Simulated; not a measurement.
# Ta2Be, PBEsol: a self-consistent calculation at fixed positions

Program: an electronic-structure code (development build), plane waves with its own PAW datasets. The cell is a known structure type with other elements put in, then strained and with its atoms displaced. It was generated, and needn't be a real material.

## Input

Lengths are in Å, energies in eV and positions fractional. Keys for the starting density, mixing and convergence are left out.

```yaml
crystal:
  lattice:
    - [3.223761, -0.064412, 0.106473]
    - [-1.667663, 2.834023, -0.040333]
    - [0.169567, 0.02373, 5.01261]
  atoms:
    - { symbol: Ta, position: [0.32429, 0.647285, 0.239866] }
    - { symbol: Ta, position: [0.645061, 0.357174, 0.739592] }
    - { symbol: Be, position: [0.967128, 0.96936, 0.019264] }
kpoints:
  mp_grid: { grid: [7, 6, 4], shift: [0.5, 0.0, 0.0] }
magnetization:
  spin_polarized: false
scf:
  occupations: { method: gaussian, width: 0.0948 }
  lower_state_search: "off"
hamiltonian:
  pseudopotentials: { kind: paw }
  xc: pbesol
basis:
  ecutwfc: 420
```

## Result

- Free energy: -19700.9351 eV per cell, -6566.9784 eV per atom (its zero depends on the PAW datasets)
- Energy extrapolated to zero smearing: -19700.9294 eV per cell
- Valence electrons: 28
- k-points at the start of the run: 86
- Spin: not polarised

Electrons near each atom are the smooth valence density's integral over a sphere (radii in Å: Ta 1.40, Be 1.31). The spheres may overlap, only waves up to 11 Å⁻¹ are summed, and the values aren't ionic charges.

| Atom | Electrons |
|---|---|
| Ta 1 | 11.43 |
| Ta 2 | 11.22 |
| Be 3 | 3.52 |

Long-wave Fourier components of the smooth valence density, as its integral over the cell times exp(-iG·r), in electrons:

| h k l | d, Å | Re | Im |
|---|---|---|---|
| 0 0 1 | 5.004 | 1.46 | -0.20 |
| 1 -1 0 | 2.839 | -3.49 | -0.42 |
| 0 1 0 | 2.800 | -6.75 | 0.26 |
| 1 0 0 | 2.742 | -5.60 | -0.49 |
| 1 -1 1 | 2.528 | 10.1 | 1.63 |
| 0 0 2 | 2.502 | -9.72 | -1.44 |
| 1 0 1 | 2.471 | -7.97 | -1.32 |
| 0 1 1 | 2.455 | 8.15 | 0.44 |
| 0 1 -1 | 2.432 | -7.36 | 0.73 |
| 1 -1 -1 | 2.414 | -8.68 | -0.37 |
| 1 0 -1 | 2.343 | 7.92 | 0.39 |
| 1 -1 2 | 1.929 | 2.23 | 0.48 |
| 1 0 2 | 1.909 | 3.33 | 0.77 |
| 0 1 2 | 1.876 | 3.64 | 0.38 |

This state isn't known to be the ground state.
